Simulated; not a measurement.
# F4Mo8, r2SCAN +U: a self-consistent calculation at fixed positions

Program: an electronic-structure code (development build), plane waves with its own PAW datasets. The cell is a known structure type with other elements put in, at an estimated volume. It was generated, and needn't be a real material.

## Input

Lengths are in Å, energies in eV and positions fractional. Keys for the starting density, mixing and convergence are left out.

```yaml
crystal:
  lattice:
    - [4.848012, 0.0, 0.0]
    - [0.0, 6.168801, 0.0]
    - [0.0, 0.0, 5.334349]
  atoms:
    - { symbol: F, position: [0.0, 0.375, 0.25] }
    - { symbol: F, position: [0.5, 0.125, 0.75] }
    - { symbol: F, position: [0.0, 0.625, 0.75] }
    - { symbol: F, position: [0.5, 0.875, 0.25] }
    - { symbol: Mo, position: [0.245, 0.125, 0.083] }
    - { symbol: Mo, position: [0.255, 0.375, 0.583] }
    - { symbol: Mo, position: [0.745, 0.375, 0.917] }
    - { symbol: Mo, position: [0.755, 0.125, 0.417] }
    - { symbol: Mo, position: [0.755, 0.875, 0.917] }
    - { symbol: Mo, position: [0.745, 0.625, 0.417] }
    - { symbol: Mo, position: [0.255, 0.625, 0.083] }
    - { symbol: Mo, position: [0.245, 0.875, 0.583] }
kpoints:
  mp_grid: { grid: [4, 3, 4], shift: [0.0, 0.5, 0.5] }
magnetization:
  spin_polarized: false
scf:
  occupations: { method: fermi_dirac, width: 0.016 }
  lower_state_search: "off"
hamiltonian:
  pseudopotentials: { kind: paw }
  xc: r2scan
  hubbard:
    projectors: atomic
    sites: [{ species: Mo, l: d, u: 4.27, j: 0.74 }]
basis:
  ecutwfc: 500
```

## Result

- Free energy: -42928.1102 eV per cell, -3577.3425 eV per atom (its zero depends on the PAW datasets)
- Energy extrapolated to zero smearing: -42928.1064 eV per cell
- Valence electrons: 140
- k-points at the start of the run: 12
- Spin: not polarised

Electrons near each atom are the smooth valence density's integral over a sphere (radii in Å: F 0.96, Mo 1.40). The spheres may overlap, only waves up to 11 Å⁻¹ are summed, and the values aren't ionic charges.

| Atom | Electrons |
|---|---|
| F 1 | 6.91 |
| F 2 | 6.91 |
| F 3 | 6.91 |
| F 4 | 6.91 |
| Mo 5 | 12.68 |
| Mo 6 | 12.68 |
| Mo 7 | 12.68 |
| Mo 8 | 12.68 |
| Mo 9 | 12.68 |
| Mo 10 | 12.68 |
| Mo 11 | 12.68 |
| Mo 12 | 12.68 |

Eigenvalues of the Hubbard occupation matrices (for one spin):

- Mo 5 4d: 0.46 0.52 0.65 0.75 0.83
- Mo 6 4d: 0.46 0.52 0.65 0.75 0.83
- Mo 7 4d: 0.46 0.52 0.65 0.75 0.83
- Mo 8 4d: 0.46 0.52 0.65 0.75 0.83
- Mo 9 4d: 0.46 0.52 0.65 0.75 0.83
- Mo 10 4d: 0.46 0.52 0.65 0.75 0.83
- Mo 11 4d: 0.46 0.52 0.65 0.75 0.83
- Mo 12 4d: 0.46 0.52 0.65 0.75 0.83

Long-wave Fourier components of the smooth valence density, as its integral over the cell times exp(-iG·r), in electrons:

| h k l | d, Å | Re | Im |
|---|---|---|---|
| 1 1 0 | 3.812 | -14.2 | 0.00 |
| 1 -1 0 | 3.812 | -14.2 | 0.00 |
| 1 1 1 | 3.101 | -15.4 | 0.00 |
| 1 1 -1 | 3.101 | 15.4 | 0.00 |
| 1 -1 1 | 3.101 | 15.4 | 0.00 |
| 1 -1 -1 | 3.101 | -15.4 | 0.00 |
| 0 2 0 | 3.084 | -0.12 | 0.00 |
| 0 2 1 | 2.670 | -7.37 | 0.00 |
| 0 2 -1 | 2.670 | 7.37 | 0.00 |
| 0 0 2 | 2.667 | 7.57 | 0.00 |
| 2 0 0 | 2.424 | -28.7 | 0.00 |
| 1 2 1 | 2.339 | -38.9 | 0.00 |
| 1 2 -1 | 2.339 | -38.9 | 0.00 |
| 1 -2 1 | 2.339 | 38.9 | 0.00 |

This state isn't known to be the ground state.
